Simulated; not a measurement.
# Ce2O6B2Ru2Pr2Si2, r2SCAN +U: a self-consistent calculation at fixed positions

Program: an electronic-structure code (development build), plane waves with its own PAW datasets. The cell is a stack of two films. It was generated, and needn't be a real material.

## Input

Lengths are in Å, energies in eV and positions fractional. Keys for the starting density, mixing and convergence are left out.

```yaml
crystal:
  lattice:
    - [7.639762, -0.039132, 0.080032]
    - [-0.473945, -4.158764, 0.066308]
    - [0.095772, -0.15597, 9.151166]
  atoms:
    - { symbol: Ce, position: [0.446371, 0.775875, 0.134537] }
    - { symbol: Ce, position: [0.89542, 0.555767, 0.107227] }
    - { symbol: O, position: [0.778487, 0.364037, 0.409821] }
    - { symbol: O, position: [0.137006, 0.806687, 0.284566] }
    - { symbol: B, position: [0.693668, 0.049075, 0.337534] }
    - { symbol: B, position: [0.243157, 0.048929, 0.380485] }
    - { symbol: O, position: [0.757026, 0.99277, 0.213433] }
    - { symbol: O, position: [0.349496, 0.268892, 0.28185] }
    - { symbol: O, position: [0.577609, 0.348472, 0.036199] }
    - { symbol: O, position: [0.589309, 0.872587, 0.42482] }
    - { symbol: Ru, position: [0.448405, 0.538391, 0.830178] }
    - { symbol: Ru, position: [0.446685, 0.0612, 0.612314] }
    - { symbol: Pr, position: [0.12649, 0.541774, 0.606625] }
    - { symbol: Pr, position: [0.762831, 0.044016, 0.836941] }
    - { symbol: Si, position: [0.614671, 0.549547, 0.609584] }
    - { symbol: Si, position: [0.27701, 0.044888, 0.835876] }
kpoints:
  mp_grid: { grid: [3, 4, 2], shift: [0.0, 0.5, 0.0] }
magnetization:
  spin_polarized: false
scf:
  occupations: { method: gaussian, width: 0.2501 }
hamiltonian:
  pseudopotentials: { kind: paw }
  xc: r2scan
  hubbard:
    projectors: all-electron-ortho-atomic
    sites:
      - { species: Ce, l: f, u_eff: 4.06 }
      - { species: Pr, l: f, u_eff: 3.63 }
      - { species: Ru, l: d, u_eff: 2.74 }
basis:
  ecutwfc: 500
```

## Result

- Free energy: -43855.1985 eV per cell, -2740.9499 eV per atom (its zero depends on the PAW datasets)
- Energy extrapolated to zero smearing: -43855.0157 eV per cell
- Valence electrons: 132
- k-points at the start of the run: 12
- Spin: not polarised

Electrons near each atom are the smooth valence density's integral over a sphere (radii in Å: Ce 1.40, O 0.95, B 1.15, Ru 1.40, Pr 1.40, Si 1.40). The spheres may overlap, only waves up to 11 Å⁻¹ are summed, and the values aren't ionic charges.

| Atom | Electrons |
|---|---|
| Ce 1 | 9.17 |
| Ce 2 | 9.21 |
| O 3 | 5.63 |
| O 4 | 5.67 |
| B 5 | 5.73 |
| B 6 | 3.52 |
| O 7 | 6.01 |
| O 8 | 5.77 |
| O 9 | 5.64 |
| O 10 | 5.96 |
| Ru 11 | 15.39 |
| Ru 12 | 15.33 |
| Pr 13 | 10.22 |
| Pr 14 | 10.40 |
| Si 15 | 3.47 |
| Si 16 | 3.47 |

Eigenvalues of the Hubbard occupation matrices (for one spin):

- Ce 1 4f: 0.01 0.01 0.01 0.01 0.02 0.04 0.40
- Ce 2 4f: 0.00 0.01 0.01 0.01 0.01 0.01 0.57
- Ru 11 4d: 0.55 0.73 0.78 0.85 0.85
- Ru 12 4d: 0.52 0.74 0.79 0.81 0.87
- Pr 13 4f: 0.01 0.01 0.01 0.01 0.01 0.02 0.99
- Pr 14 4f: 0.01 0.01 0.01 0.01 0.02 0.03 0.99

Long-wave Fourier components of the smooth valence density, as its integral over the cell times exp(-iG·r), in electrons:

| h k l | d, Å | Re | Im |
|---|---|---|---|
| 0 0 1 | 9.146 | -1.89 | 2.55 |
| 1 0 0 | 7.593 | -33.0 | 3.21 |
| 1 0 1 | 5.914 | 5.96 | -1.91 |
| 1 0 -1 | 5.773 | -8.50 | 22.5 |
| 0 0 2 | 4.573 | -12.1 | -4.54 |
| 0 1 0 | 4.159 | 1.15 | 1.73 |
| 1 0 2 | 3.961 | -7.41 | 5.04 |
| 1 0 -2 | 3.875 | 8.38 | 8.34 |
| 0 1 1 | 3.836 | -5.69 | -1.47 |
| 1 -1 0 | 3.827 | -13.9 | 2.11 |
| 2 0 0 | 3.797 | 5.76 | 9.13 |
| 0 1 -1 | 3.739 | -15.0 | 9.46 |
| 1 -1 -1 | 3.555 | 22.4 | 0.92 |
| 2 0 1 | 3.538 | 0.48 | 23.3 |

This state isn't known to be the ground state.
